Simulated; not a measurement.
# Cl2F8O4Sb2, r2SCAN: a self-consistent calculation at fixed positions

Program: an electronic-structure code (development build), plane waves with its own PAW datasets. The cell is a known structure type with other elements put in, at an estimated volume. It was generated, and needn't be a real material.

## Input

Lengths are in Å, energies in eV and positions fractional. Keys for the starting density, mixing and convergence are left out.

```yaml
crystal:
  lattice:
    - [2.981997, 4.669024, 0.0]
    - [2.981997, -4.669024, 0.0]
    - [1.437115, 0.0, -10.212709]
  atoms:
    - { symbol: Cl, position: [0.92648, 0.07352, 0.75] }
    - { symbol: Cl, position: [0.07352, 0.92648, 0.25] }
    - { symbol: F, position: [0.3201, 0.2103, 0.9374] }
    - { symbol: F, position: [0.2103, 0.3201, 0.4374] }
    - { symbol: O, position: [0.7258, 0.1248, 0.6763] }
    - { symbol: O, position: [0.1248, 0.7258, 0.1763] }
    - { symbol: F, position: [0.5768, 0.6928, 0.9422] }
    - { symbol: F, position: [0.6928, 0.5768, 0.4422] }
    - { symbol: F, position: [0.5215, 0.3769, 0.131] }
    - { symbol: F, position: [0.3769, 0.5215, 0.631] }
    - { symbol: F, position: [0.8051, 0.4045, 0.932] }
    - { symbol: F, position: [0.4045, 0.8051, 0.432] }
    - { symbol: Sb, position: [0.5559, 0.4209, 0.9848] }
    - { symbol: Sb, position: [0.4209, 0.5559, 0.4848] }
    - { symbol: O, position: [0.0379, 0.8867, 0.701] }
    - { symbol: O, position: [0.8867, 0.0379, 0.201] }
kpoints:
  mp_grid: { grid: [4, 4, 2], shift: [0.5, 0.5, 0.0] }
magnetization:
  spin_polarized: false
scf:
  occupations: { method: fermi_dirac, width: 0.0394 }
  lower_state_search: "off"
hamiltonian:
  pseudopotentials: { kind: paw }
  xc: r2scan
basis:
  ecutwfc: 500
```

## Result

- Free energy: -23866.9709 eV per cell, -1491.6857 eV per atom (its zero depends on the PAW datasets)
- Energy extrapolated to zero smearing: -23866.9703 eV per cell
- Valence electrons: 124
- k-points at the start of the run: 12
- Spin: not polarised

Electrons near each atom are the smooth valence density's integral over a sphere (radii in Å: Cl 1.28, F 0.96, O 0.95, Sb 1.40). The spheres may overlap, only waves up to 11 Å⁻¹ are summed, and the values aren't ionic charges.

| Atom | Electrons |
|---|---|
| Cl 1 | 7.96 |
| Cl 2 | 7.96 |
| F 3 | 7.22 |
| F 4 | 7.22 |
| O 5 | 5.86 |
| O 6 | 5.86 |
| F 7 | 7.21 |
| F 8 | 7.21 |
| F 9 | 7.20 |
| F 10 | 7.20 |
| F 11 | 7.22 |
| F 12 | 7.22 |
| Sb 13 | 20.84 |
| Sb 14 | 20.84 |
| O 15 | 5.84 |
| O 16 | 5.84 |

Long-wave Fourier components of the smooth valence density, as its integral over the cell times exp(-iG·r), in electrons:

| h k l | d, Å | Re | Im |
|---|---|---|---|
| 0 0 2 | 5.106 | 22.4 | 3.63 |
| 0 1 0 | 4.991 | -21.9 | -1.93 |
| 1 0 0 | 4.991 | -21.9 | -1.93 |
| 0 1 1 | 4.708 | 8.65 | -14.8 |
| 1 0 1 | 4.708 | -8.65 | 14.8 |
| 1 -1 0 | 4.669 | 34.9 | 0.00 |
| 0 1 -1 | 4.290 | -7.27 | -17.4 |
| 1 0 -1 | 4.290 | 7.27 | 17.4 |
| 1 -1 1 | 4.246 | -7.44 | -28.8 |
| 1 -1 -1 | 4.246 | 7.44 | -28.8 |
| 0 1 2 | 3.800 | -42.2 | -12.0 |
| 1 0 2 | 3.800 | -42.2 | -12.0 |
| 1 -1 2 | 3.446 | 14.1 | 3.43 |
| 1 -1 -2 | 3.446 | 14.1 | -3.43 |

This state isn't known to be the ground state.
